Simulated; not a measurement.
# S4TaMo2, a composed functional: a self-consistent calculation at fixed positions

Program: an electronic-structure code (development build), plane waves with its own PAW datasets. The cell is a known structure type with other elements put in, at an estimated volume. It was generated, and needn't be a real material.

## Input

Lengths are in Å, energies in eV and positions fractional. Keys for the starting density, mixing and convergence are left out.

```yaml
crystal:
  lattice:
    - [0.0, 3.233863, 0.0]
    - [5.945072, 0.0, 0.0]
    - [-2.676501, 1.616932, -5.823632]
  atoms:
    - { symbol: S, position: [0.3675, 0.9726, 0.265] }
    - { symbol: S, position: [0.6325, 0.0274, 0.735] }
    - { symbol: Ta, position: [0.0, 0.0, 0.0] }
    - { symbol: S, position: [0.8938, 0.4493, 0.2124] }
    - { symbol: S, position: [0.1062, 0.5507, 0.7876] }
    - { symbol: Mo, position: [0.2561, 0.6904, 0.4878] }
    - { symbol: Mo, position: [0.7439, 0.3096, 0.5122] }
kpoints:
  mp_grid: { grid: [4, 2, 2], shift: [0, 0, 0] }
magnetization:
  spin_polarized: false
scf:
  occupations: { method: fermi_dirac }
hamiltonian:
  pseudopotentials: { kind: paw }
  xc: { exchange: pbe, correlation: pbe, exx: { coeff: 0.263 } }
basis:
  ecutwfc: 420
```

## Result

The hybrid ran on the mesh above. Its free energy and density were then corrected to a 6×4×3 mesh, by adding the change that a PBE run showed between the two meshes.

- Free energy: -23461.4532 eV per cell, -3351.6362 eV per atom (its zero depends on the PAW datasets)
- Valence electrons: 65
- k-points at the start of the run: 12
- Spin: not polarised

Electrons near each atom are the smooth valence density's integral over a sphere (radii in Å: S 1.32, Ta 1.40, Mo 1.40). The spheres may overlap, only waves up to 11 Å⁻¹ are summed, and the values aren't ionic charges.

| Atom | Electrons |
|---|---|
| S 1 | 5.71 |
| S 2 | 5.71 |
| Ta 3 | 11.59 |
| S 4 | 5.70 |
| S 5 | 5.70 |
| Mo 6 | 12.88 |
| Mo 7 | 12.88 |

Long-wave Fourier components of the smooth valence density, as its integral over the cell times exp(-iG·r), in electrons:

| h k l | d, Å | Re | Im |
|---|---|---|---|
| 0 0 1 | 5.824 | -11.4 | 0.00 |
| 0 1 0 | 5.402 | 2.16 | 0.00 |
| 0 1 -1 | 5.184 | 15.1 | 0.00 |
| 0 1 1 | 3.328 | 12.1 | 0.00 |
| 0 1 -2 | 3.176 | 3.53 | 0.00 |
| 1 0 0 | 3.116 | 6.81 | 0.00 |
| 1 0 1 | 3.116 | 6.81 | 0.00 |
| 0 2 -1 | 2.969 | 14.0 | 0.00 |
| 0 0 2 | 2.912 | 11.7 | 0.00 |
| 1 1 0 | 2.840 | 14.7 | 0.00 |
| 1 -1 1 | 2.840 | 14.7 | 0.00 |
| 0 2 0 | 2.701 | 3.29 | 0.00 |
| 0 2 -2 | 2.592 | -12.5 | 0.00 |
| 1 1 1 | 2.577 | -12.9 | 0.00 |

This state isn't known to be the ground state.
